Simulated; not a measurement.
# Mg2Cr2Tl8, a composed functional: a self-consistent calculation at fixed positions

Program: an electronic-structure code (development build), plane waves with its own PAW datasets. The cell is a known structure type with other elements put in, at an estimated volume. It was generated, and needn't be a real material.

## Input

Lengths are in Å, energies in eV and positions fractional. Keys for the starting density, mixing and convergence are left out.

```yaml
crystal:
  lattice:
    - [3.669458, 5.585961, 0.0]
    - [3.669458, -5.585961, 0.0]
    - [0.0, 0.0, -8.206716]
  atoms:
    - { symbol: Mg, position: [0.0, 0.0, 0.0] }
    - { symbol: Mg, position: [0.0, 0.0, 0.5] }
    - { symbol: Cr, position: [0.355, 0.645, 0.75] }
    - { symbol: Cr, position: [0.645, 0.355, 0.25] }
    - { symbol: Tl, position: [0.24, 0.76, 0.97] }
    - { symbol: Tl, position: [0.76, 0.24, 0.47] }
    - { symbol: Tl, position: [0.76, 0.24, 0.03] }
    - { symbol: Tl, position: [0.24, 0.76, 0.53] }
    - { symbol: Tl, position: [0.24, 0.28, 0.75] }
    - { symbol: Tl, position: [0.76, 0.72, 0.25] }
    - { symbol: Tl, position: [0.28, 0.24, 0.25] }
    - { symbol: Tl, position: [0.72, 0.76, 0.75] }
kpoints:
  mp_grid: { grid: [3, 3, 3], shift: [0.0, 0.0, 0.5] }
magnetization:
  spin_polarized: false
scf:
  occupations: { method: cold, width: 0.0939 }
  lower_state_search: "off"
hamiltonian:
  pseudopotentials: { kind: paw }
  xc: { exchange: rpbe, correlation: pbe }
basis:
  ecutwfc: 420
```

## Result

- Free energy: -102272.3755 eV per cell, -8522.6980 eV per atom (its zero depends on the PAW datasets)
- Energy extrapolated to zero smearing: -102272.3758 eV per cell
- Valence electrons: 152
- k-points at the start of the run: 8
- Spin: not polarised

Electrons near each atom are the smooth valence density's integral over a sphere (radii in Å: Mg 1.40, Cr 1.40, Tl 1.40). The spheres may overlap, only waves up to 11 Å⁻¹ are summed, and the values aren't ionic charges.

| Atom | Electrons |
|---|---|
| Mg 1 | 9.12 |
| Mg 2 | 9.12 |
| Cr 3 | 14.48 |
| Cr 4 | 14.48 |
| Tl 5 | 11.49 |
| Tl 6 | 11.49 |
| Tl 7 | 11.49 |
| Tl 8 | 11.49 |
| Tl 9 | 11.51 |
| Tl 10 | 11.51 |
| Tl 11 | 11.51 |
| Tl 12 | 11.51 |

Long-wave Fourier components of the smooth valence density, as its integral over the cell times exp(-iG·r), in electrons:

| h k l | d, Å | Re | Im |
|---|---|---|---|
| 0 1 0 | 6.134 | 2.39 | 0.00 |
| 1 0 0 | 6.134 | 2.39 | 0.00 |
| 1 -1 0 | 5.586 | 10.4 | 0.00 |
| 0 1 1 | 4.913 | -26.7 | 0.00 |
| 0 1 -1 | 4.913 | 26.7 | 0.00 |
| 1 0 1 | 4.913 | 26.7 | 0.00 |
| 1 0 -1 | 4.913 | -26.7 | 0.00 |
| 1 -1 1 | 4.618 | -31.5 | 0.00 |
| 1 -1 -1 | 4.618 | 31.5 | 0.00 |
| 0 0 2 | 4.103 | -9.03 | 0.00 |
| 1 1 0 | 3.670 | 37.0 | 0.00 |
| 0 1 2 | 3.411 | 31.1 | 0.00 |
| 0 1 -2 | 3.411 | 31.1 | 0.00 |
| 1 0 2 | 3.411 | 31.1 | 0.00 |

This state isn't known to be the ground state.
